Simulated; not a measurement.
# Rh, a composed functional: a self-consistent calculation at fixed positions

Program: an electronic-structure code (development build), plane waves with its own PAW datasets. The system is an isolated atom, molecule or cluster in a periodic box.

## Input

Lengths are in Å, energies in eV and positions fractional. Keys for the starting density, mixing and convergence are left out.

```yaml
crystal:
  lattice:
    - [10.070031, 0.0, 0.0]
    - [0.0, 9.492473, 0.0]
    - [0.0, 0.0, 9.521288]
  atoms:
    - { symbol: Rh, position: [0.5, 0.5, 0.5], spin: 3.0 }
kpoints:
  mp_grid: { grid: [1, 1, 1], shift: [0.0, 0.0, 0.0] }
magnetization:
  spin_polarized: true
scf:
  occupations: { method: fermi_dirac }
hamiltonian:
  pseudopotentials: { kind: paw }
  xc: { exchange: b88, correlation: pbe }
basis:
  ecutwfc: 420
```

## Result

- Free energy: -6414.5052 eV per cell, -6414.5052 eV per atom (its zero depends on the PAW datasets)
- Energy extrapolated to zero smearing: -6414.4621 eV per cell
- Valence electrons: 17
- k-points at the start of the run: 1 (the crystal's symmetry wasn't imposed)
- Spin: collinear
- Total spin moment of the cell: about 2.8 μB

Electrons near each atom are the smooth valence density's integral over a sphere (radii in Å: Rh 1.40). The spheres may overlap, only waves up to 11 Å⁻¹ are summed, and the values aren't ionic charges. The spin moments are the program's own, from other spheres that don't overlap.

| Atom | Electrons | Spin moment, μB |
|---|---|---|
| Rh 1 | 15.60 | 2.77 |

Long-wave Fourier components of the smooth valence density, as its integral over the cell times exp(-iG·r), in electrons:

| h k l | d, Å | Re | Im |
|---|---|---|---|
| 1 0 0 | 10.070 | -16.2 | 0.00 |
| 0 0 1 | 9.521 | -16.1 | 0.00 |
| 0 1 0 | 9.492 | -16.1 | 0.00 |
| 1 0 1 | 6.918 | 15.4 | 0.00 |
| 1 0 -1 | 6.918 | 15.4 | 0.00 |
| 1 1 0 | 6.907 | 15.4 | 0.00 |
| 1 -1 0 | 6.907 | 15.4 | 0.00 |
| 0 1 1 | 6.722 | 15.3 | 0.00 |
| 0 1 -1 | 6.722 | 15.3 | 0.00 |
| 1 1 1 | 5.591 | -14.6 | 0.00 |
| 1 1 -1 | 5.591 | -14.6 | 0.00 |
| 1 -1 1 | 5.591 | -14.6 | 0.00 |
| 1 -1 -1 | 5.591 | -14.6 | 0.00 |
| 2 0 0 | 5.035 | 14.2 | 0.00 |

This state isn't known to be the ground state.
